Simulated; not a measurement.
# Br6Pb2Cs2, PBE: a self-consistent calculation at fixed positions

Program: an electronic-structure code (development build), plane waves with its own PAW datasets. The cell is a crystal's, with a point defect. It was generated, and needn't be a real material.

## Input

Lengths are in Å, energies in eV and positions fractional. Keys for the starting density, mixing and convergence are left out.

```yaml
crystal:
  lattice:
    - [11.654037, -0.033061, 0.050489]
    - [-0.01653, 5.791391, 0.009655]
    - [0.025244, 0.009655, 5.706296]
  atoms:
    - { symbol: Br, position: [0.00132, 0.533454, 0.525712] }
    - { symbol: Br, position: [0.506235, 0.511077, 0.482833] }
    - { symbol: Br, position: [0.264485, 0.038412, 0.53462] }
    - { symbol: Br, position: [0.755969, 0.000342, 0.537315] }
    - { symbol: Br, position: [0.254374, 0.556358, 0.005298] }
    - { symbol: Pb, position: [0.769182, 0.500519, 0.013547] }
    - { symbol: Pb, position: [0.230736, 0.519276, 0.533596] }
    - { symbol: Br, position: [0.721491, 0.45221, 0.521532] }
    - { symbol: Cs, position: [0.012371, 0.978088, 0.02736] }
    - { symbol: Cs, position: [0.513654, 0.039718, 0.956506] }
kpoints:
  mp_grid: { grid: [2, 3, 3], shift: [0.5, 0.5, 0.5] }
magnetization:
  spin_polarized: true
scf:
  occupations: { method: cold, width: 0.037 }
hamiltonian:
  pseudopotentials: { kind: paw }
  xc: pbe
total_charge: -1
basis:
  ecutwfc: 420
```

## Result

- Free energy: -51855.2822 eV per cell, -5185.5282 eV per atom (its zero depends on the PAW datasets)
- Energy extrapolated to zero smearing: -51855.2817 eV per cell
- Valence electrons: 89
- k-points at the start of the run: 9
- Spin: collinear
- Total spin moment of the cell: about 1.0 μB

Electrons near each atom are the smooth valence density's integral over a sphere (radii in Å: Br 1.40, Pb 1.40, Cs 1.40). The spheres may overlap, only waves up to 11 Å⁻¹ are summed, and the values aren't ionic charges. The spin moments are the program's own, from other spheres that don't overlap.

| Atom | Electrons | Spin moment, μB |
|---|---|---|
| Br 1 | 6.12 | 0.01 |
| Br 2 | 6.14 | -0.02 |
| Br 3 | 6.13 | 0.00 |
| Br 4 | 6.07 | -0.19 |
| Br 5 | 6.15 | 0.00 |
| Pb 6 | 11.94 | 0.37 |
| Pb 7 | 12.00 | 0.00 |
| Br 8 | 6.18 | -0.20 |
| Cs 9 | 6.69 | 0.04 |
| Cs 10 | 6.69 | 0.03 |

Long-wave Fourier components of the smooth valence density, as its integral over the cell times exp(-iG·r), in electrons:

| h k l | d, Å | Re | Im |
|---|---|---|---|
| 1 0 0 | 11.654 | 1.45 | 0.28 |
| 2 0 0 | 5.827 | -20.4 | -2.68 |
| 0 1 0 | 5.791 | -21.0 | 1.32 |
| 0 0 1 | 5.706 | -9.33 | 5.39 |
| 1 -1 0 | 5.198 | -5.16 | -3.48 |
| 1 1 0 | 5.174 | 1.93 | 3.52 |
| 1 0 1 | 5.143 | 3.32 | 9.77 |
| 1 0 -1 | 5.107 | -0.72 | 12.1 |
| 2 -1 0 | 4.119 | 18.5 | 0.89 |
| 2 1 0 | 4.096 | 18.3 | 1.41 |
| 2 0 1 | 4.095 | 8.97 | 1.21 |
| 0 1 1 | 4.072 | 9.38 | 1.63 |
| 2 0 -1 | 4.059 | 7.45 | 6.83 |
| 0 1 -1 | 4.058 | 8.29 | 0.40 |

This state isn't known to be the ground state.
